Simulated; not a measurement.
# Bi, a composed functional: a self-consistent calculation at fixed positions

Program: an electronic-structure code (development build), plane waves with its own PAW datasets. The cell is a known structure type with other elements put in, then strained and with its atoms displaced. It was generated, and needn't be a real material.

## Input

Lengths are in Å, energies in eV and positions fractional. Keys for the starting density, mixing and convergence are left out.

```yaml
crystal:
  lattice:
    - [-0.006113, 2.59354, 2.501464]
    - [2.528763, 0.007372, 2.487978]
    - [2.441205, 2.492496, 0.09493]
  atoms:
    - { symbol: Bi, position: [0.02603, 0.962379, 0.017262] }
kpoints:
  mp_grid: { grid: [6, 6, 6], shift: [0.0, 0.0, 0.0] }
magnetization:
  spin_polarized: false
scf:
  occupations: { method: gaussian, width: 0.037 }
  lower_state_search: "off"
hamiltonian:
  pseudopotentials: { kind: paw }
  xc: { exchange: { slater: 0.51, rpbe: 0.49 }, correlation: pbe }
basis:
  ecutwfc: 420
```

## Result

- Free energy: -12195.5911 eV per cell, -12195.5911 eV per atom (its zero depends on the PAW datasets)
- Energy extrapolated to zero smearing: -12195.5910 eV per cell
- Valence electrons: 15
- k-points at the start of the run: 112
- Spin: not polarised

Electrons near each atom are the smooth valence density's integral over a sphere (radii in Å: Bi 1.40). The spheres may overlap, only waves up to 11 Å⁻¹ are summed, and the values aren't ionic charges.

| Atom | Electrons |
|---|---|
| Bi 1 | 12.71 |

Long-wave Fourier components of the smooth valence density, as its integral over the cell times exp(-iG·r), in electrons:

| h k l | d, Å | Re | Im |
|---|---|---|---|
| 1 0 0 | 2.919 | 7.50 | -1.24 |
| 1 1 1 | 2.913 | 7.57 | -0.27 |
| 0 1 0 | 2.900 | 7.33 | 1.77 |
| 0 0 1 | 2.767 | 7.10 | -0.77 |
| 1 0 1 | 2.536 | 6.16 | -1.72 |
| 0 1 1 | 2.486 | 6.17 | 0.79 |
| 1 1 0 | 2.445 | 6.05 | 0.44 |
| 1 -1 0 | 1.810 | 3.32 | -1.40 |
| 2 1 1 | 1.800 | 3.49 | -0.70 |
| 1 2 1 | 1.774 | 3.37 | 0.69 |
| 1 1 2 | 1.742 | 3.27 | -0.47 |
| 0 1 -1 | 1.722 | 3.03 | 1.09 |
| 1 0 -1 | 1.714 | 3.18 | -0.17 |
| 2 0 1 | 1.552 | 2.21 | -1.03 |

This state isn't known to be the ground state.
